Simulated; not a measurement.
# Y2F2O2, r2SCAN: a self-consistent calculation at fixed positions

Program: an electronic-structure code (development build), plane waves with its own PAW datasets. The cell matches entry 2106385 of the Crystallography Open Database, at 1.002 times its volume per atom.

## Input

Lengths are in Å, energies in eV and positions fractional. Keys for the starting density, mixing and convergence are left out.

```yaml
crystal:
  lattice:
    - [1.89976398, 1.09682976, 6.30086218]
    - [-1.89976398, 1.09682976, 6.30086218]
    - [0.0, -2.19365952, 6.30086218]
  atoms:
    - { symbol: "Y", position: [0.2412, 0.2412, 0.2412] }
    - { symbol: "Y", position: [0.7588, 0.7588, 0.7588] }
    - { symbol: F, position: [0.372, 0.372, 0.372] }
    - { symbol: F, position: [0.628, 0.628, 0.628] }
    - { symbol: O, position: [0.117, 0.117, 0.117] }
    - { symbol: O, position: [0.883, 0.883, 0.883] }
kpoints:
  mp_grid: { grid: [6, 6, 6], shift: [0.5, 0.5, 0.5] }
magnetization:
  spin_polarized: false
scf:
  occupations: { method: fermi_dirac }
  lower_state_search: "off"
hamiltonian:
  pseudopotentials: { kind: paw }
  xc: r2scan
basis:
  ecutwfc: 500
```

## Result

- Free energy: -10490.3204 eV per cell, -1748.3867 eV per atom (its zero depends on the PAW datasets)
- Energy extrapolated to zero smearing: -10490.3204 eV per cell
- Valence electrons: 48
- k-points at the start of the run: 28
- Spin: not polarised

Electrons near each atom are the smooth valence density's integral over a sphere (radii in Å: Y 1.40, F 0.96, O 0.95). The spheres may overlap, only waves up to 11 Å⁻¹ are summed, and the values aren't ionic charges.

| Atom | Electrons |
|---|---|
| Y 1 | 8.93 |
| Y 2 | 8.93 |
| F 3 | 6.78 |
| F 4 | 6.78 |
| O 5 | 5.79 |
| O 6 | 5.79 |

Long-wave Fourier components of the smooth valence density, as its integral over the cell times exp(-iG·r), in electrons:

| h k l | d, Å | Re | Im |
|---|---|---|---|
| 1 1 1 | 6.301 | 0.20 | 0.00 |
| 0 0 1 | 3.242 | -0.09 | 0.00 |
| 0 1 0 | 3.242 | -0.09 | 0.00 |
| 1 0 0 | 3.242 | -0.09 | 0.00 |
| 2 2 2 | 3.150 | -12.1 | 0.00 |
| 0 1 1 | 3.107 | -10.4 | 0.00 |
| 1 1 0 | 3.107 | -10.4 | 0.00 |
| 1 0 1 | 3.107 | -10.4 | 0.00 |
| 1 1 2 | 2.700 | -9.77 | 0.00 |
| 1 2 1 | 2.700 | -9.77 | 0.00 |
| 2 1 1 | 2.700 | -9.77 | 0.00 |
| 1 2 2 | 2.482 | 1.72 | 0.00 |
| 2 1 2 | 2.482 | 1.72 | 0.00 |
| 2 2 1 | 2.482 | 1.72 | 0.00 |

This state isn't known to be the ground state.
